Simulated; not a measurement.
# Cu2P2, r2SCAN +U: a self-consistent calculation at fixed positions

Program: an electronic-structure code (development build), plane waves with its own PAW datasets. The cell is a known structure type with other elements put in, at an estimated volume. It was generated, and needn't be a real material.

## Input

Lengths are in Å, energies in eV and positions fractional. Keys for the starting density, mixing and convergence are left out.

```yaml
crystal:
  lattice:
    - [4.99374679, 2.49687339, 2.49687339]
    - [2.49687339, 4.99374679, 2.49687339]
    - [2.49687339, 2.49687339, 4.99374679]
  atoms:
    - { symbol: Cu, position: [0.0, 0.0, 0.0], spin: 2.0 }
    - { symbol: Cu, position: [0.5, 0.5, 0.5], spin: 2.0 }
    - { symbol: P, position: [0.25, 0.25, 0.25] }
    - { symbol: P, position: [0.75, 0.75, 0.75] }
kpoints:
  mp_grid: { grid: [6, 6, 6], shift: [0.0, 0.0, 0.0] }
magnetization:
  spin_polarized: true
scf:
  occupations: { method: fermi_dirac, width: 0.0188 }
hamiltonian:
  pseudopotentials: { kind: paw }
  xc: r2scan
  hubbard:
    projectors: all-electron-ortho-atomic
    sites: [{ species: Cu, l: d, u_eff: 2.27 }]
basis:
  ecutwfc: 500
```

## Result

- Free energy: -14778.9540 eV per cell, -3694.7385 eV per atom (its zero depends on the PAW datasets)
- Energy extrapolated to zero smearing: -14778.9524 eV per cell
- Valence electrons: 48
- k-points at the start of the run: 32
- Spin: collinear, with every site's spin moment under 0.01 μB

Electrons near each atom are the smooth valence density's integral over a sphere (radii in Å: Cu 1.40, P 1.39). The spheres may overlap, only waves up to 11 Å⁻¹ are summed, and the values aren't ionic charges.

| Atom | Electrons |
|---|---|
| Cu 1 | 18.67 |
| Cu 2 | 18.67 |
| P 3 | 4.38 |
| P 4 | 4.38 |

Long-wave Fourier components of the smooth valence density, as its integral over the cell times exp(-iG·r), in electrons:

| h k l | d, Å | Re | Im |
|---|---|---|---|
| 1 0 1 | 2.883 | 25.5 | 0.00 |
| 0 1 1 | 2.883 | 25.5 | 0.00 |
| 1 1 0 | 2.883 | 25.5 | 0.00 |
| 2 2 2 | 2.883 | 25.5 | 0.00 |
| 2 1 1 | 2.497 | 28.5 | 0.00 |
| 1 1 2 | 2.497 | 28.5 | 0.00 |
| 1 2 1 | 2.497 | 28.5 | 0.00 |
| 0 1 -1 | 1.766 | 20.5 | 0.00 |
| 1 0 -1 | 1.766 | 20.5 | 0.00 |
| 1 -1 0 | 1.766 | 20.5 | 0.00 |
| 3 2 3 | 1.766 | 20.5 | 0.00 |
| 3 3 2 | 1.766 | 20.5 | 0.00 |
| 2 3 3 | 1.766 | 20.5 | 0.00 |
| 0 0 2 | 1.506 | 17.7 | 0.00 |

This state isn't known to be the ground state.
